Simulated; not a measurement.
# O3H4, PBE: a self-consistent calculation at fixed positions

Program: an electronic-structure code (development build), plane waves with its own PAW datasets. The system is an isolated atom, molecule or cluster in a periodic box.

## Input

Lengths are in Å, energies in eV and positions fractional. Keys for the starting density, mixing and convergence are left out.

```yaml
crystal:
  lattice:
    - [11.399961, 0.0, 0.0]
    - [0.0, 11.080471, 0.0]
    - [0.0, 0.0, 7.754418]
  atoms:
    - { symbol: O, position: [0.497361965, 0.5026965, 0.487651214] }
    - { symbol: O, position: [0.407636971, 0.427598899, 0.481696076] }
    - { symbol: H, position: [0.422178976, 0.337104155, 0.505810396] }
    - { symbol: H, position: [0.32765662, 0.444997427, 0.483401939] }
    - { symbol: O, position: [0.58862691, 0.575843792, 0.51332725] }
    - { symbol: H, position: [0.67234338, 0.563876697, 0.518303924] }
    - { symbol: H, position: [0.586231837, 0.662895845, 0.499239148] }
kpoints:
  mp_grid: { grid: [1, 1, 1], shift: [0.0, 0.0, 0.0] }
magnetization:
  spin_polarized: false
scf:
  occupations: { method: fermi_dirac }
  lower_state_search: "off"
hamiltonian:
  pseudopotentials: { kind: paw }
  xc: pbe
basis:
  ecutwfc: 420
```

## Result

- Free energy: -1753.1391 eV per cell, -250.4484 eV per atom (its zero depends on the PAW datasets)
- Energy extrapolated to zero smearing: -1753.1385 eV per cell
- Valence electrons: 22
- k-points at the start of the run: 1
- Spin: not polarised

Electrons near each atom are the smooth valence density's integral over a sphere (radii in Å: O 0.95, H 0.66). The spheres may overlap, only waves up to 11 Å⁻¹ are summed, and the values aren't ionic charges.

| Atom | Electrons |
|---|---|
| O 1 | 6.32 |
| O 2 | 6.28 |
| H 3 | 0.89 |
| H 4 | 1.14 |
| O 5 | 6.28 |
| H 6 | 1.06 |
| H 7 | 1.05 |

Long-wave Fourier components of the smooth valence density, as its integral over the cell times exp(-iG·r), in electrons:

| h k l | d, Å | Re | Im |
|---|---|---|---|
| 1 0 0 | 11.400 | -18.4 | -0.14 |
| 0 1 0 | 11.081 | -19.2 | 0.30 |
| 1 1 0 | 7.946 | 12.1 | -0.06 |
| 1 -1 0 | 7.946 | 20.2 | 0.45 |
| 0 0 1 | 7.754 | -20.5 | -0.64 |
| 1 0 1 | 6.412 | 16.5 | 0.71 |
| 1 0 -1 | 6.412 | 18.0 | -0.46 |
| 0 1 1 | 6.353 | 17.4 | 0.33 |
| 0 1 -1 | 6.353 | 18.5 | -0.90 |
| 2 0 0 | 5.700 | 10.2 | 0.22 |
| 1 1 1 | 5.550 | -10.3 | -0.46 |
| 1 1 -1 | 5.550 | -12.5 | 0.60 |
| 1 -1 1 | 5.550 | -18.7 | -1.02 |
| 1 -1 -1 | 5.550 | -19.2 | 0.17 |

This state isn't known to be the ground state.
